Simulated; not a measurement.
# Se2Ag2Gd, a composed functional: a self-consistent calculation at fixed positions

Program: an electronic-structure code (development build), plane waves with its own PAW datasets. The cell is a known structure type with other elements put in, then strained and with its atoms displaced. It was generated, and needn't be a real material.

## Input

Lengths are in Å, energies in eV and positions fractional. Keys for the starting density, mixing and convergence are left out.

```yaml
crystal:
  lattice:
    - [0.012151, 4.365609, 0.001966]
    - [4.353464, 0.012151, -0.017656]
    - [2.205583, 2.186344, -5.650827]
  atoms:
    - { symbol: Se, position: [0.371339, 0.375722, 0.242941] }
    - { symbol: Se, position: [0.612574, 0.643019, 0.741711] }
    - { symbol: Ag, position: [0.778731, 0.212108, 0.473964] }
    - { symbol: Ag, position: [0.265948, 0.730522, 0.496671] }
    - { symbol: Gd, position: [0.996524, 0.992722, 0.999242] }
kpoints:
  mp_grid: { grid: [5, 5, 3], shift: [0.5, 0.5, 0.5] }
magnetization:
  spin_polarized: false
scf:
  occupations: { method: fermi_dirac }
  lower_state_search: standard
hamiltonian:
  pseudopotentials: { kind: paw }
  xc: { exchange: r2scan, correlation: pbe }
basis:
  ecutwfc: 500
```

## Result

- Free energy: -35502.4497 eV per cell, -7100.4899 eV per atom (its zero depends on the PAW datasets)
- Energy extrapolated to zero smearing: -35502.4270 eV per cell
- Valence electrons: 88
- k-points at the start of the run: 38
- Spin: not polarised

Electrons near each atom are the smooth valence density's integral over a sphere (radii in Å: Se 1.40, Ag 1.40, Gd 1.40). The spheres may overlap, only waves up to 11 Å⁻¹ are summed, and the values aren't ionic charges.

| Atom | Electrons |
|---|---|
| Se 1 | 15.28 |
| Se 2 | 15.28 |
| Ag 3 | 18.28 |
| Ag 4 | 18.25 |
| Gd 5 | 15.76 |

Long-wave Fourier components of the smooth valence density, as its integral over the cell times exp(-iG·r), in electrons:

| h k l | d, Å | Re | Im |
|---|---|---|---|
| 0 0 1 | 5.643 | -18.4 | -3.01 |
| 1 0 0 | 4.073 | -4.48 | -0.83 |
| 0 1 1 | 4.073 | -9.84 | -0.19 |
| 1 0 1 | 4.070 | -3.60 | -1.45 |
| 0 1 0 | 4.051 | -2.47 | 1.94 |
| 1 1 1 | 3.091 | 7.58 | -1.73 |
| 1 -1 0 | 3.074 | 8.49 | 10.3 |
| 0 1 2 | 2.858 | 28.9 | 2.86 |
| 1 0 -1 | 2.851 | 22.1 | 0.84 |
| 1 0 2 | 2.849 | 22.9 | 2.43 |
| 0 1 -1 | 2.835 | 26.0 | -1.20 |
| 0 0 2 | 2.821 | 12.8 | 2.48 |
| 1 1 2 | 2.717 | 32.7 | 5.93 |
| 1 -1 -1 | 2.707 | 32.4 | -9.43 |

This state isn't known to be the ground state.
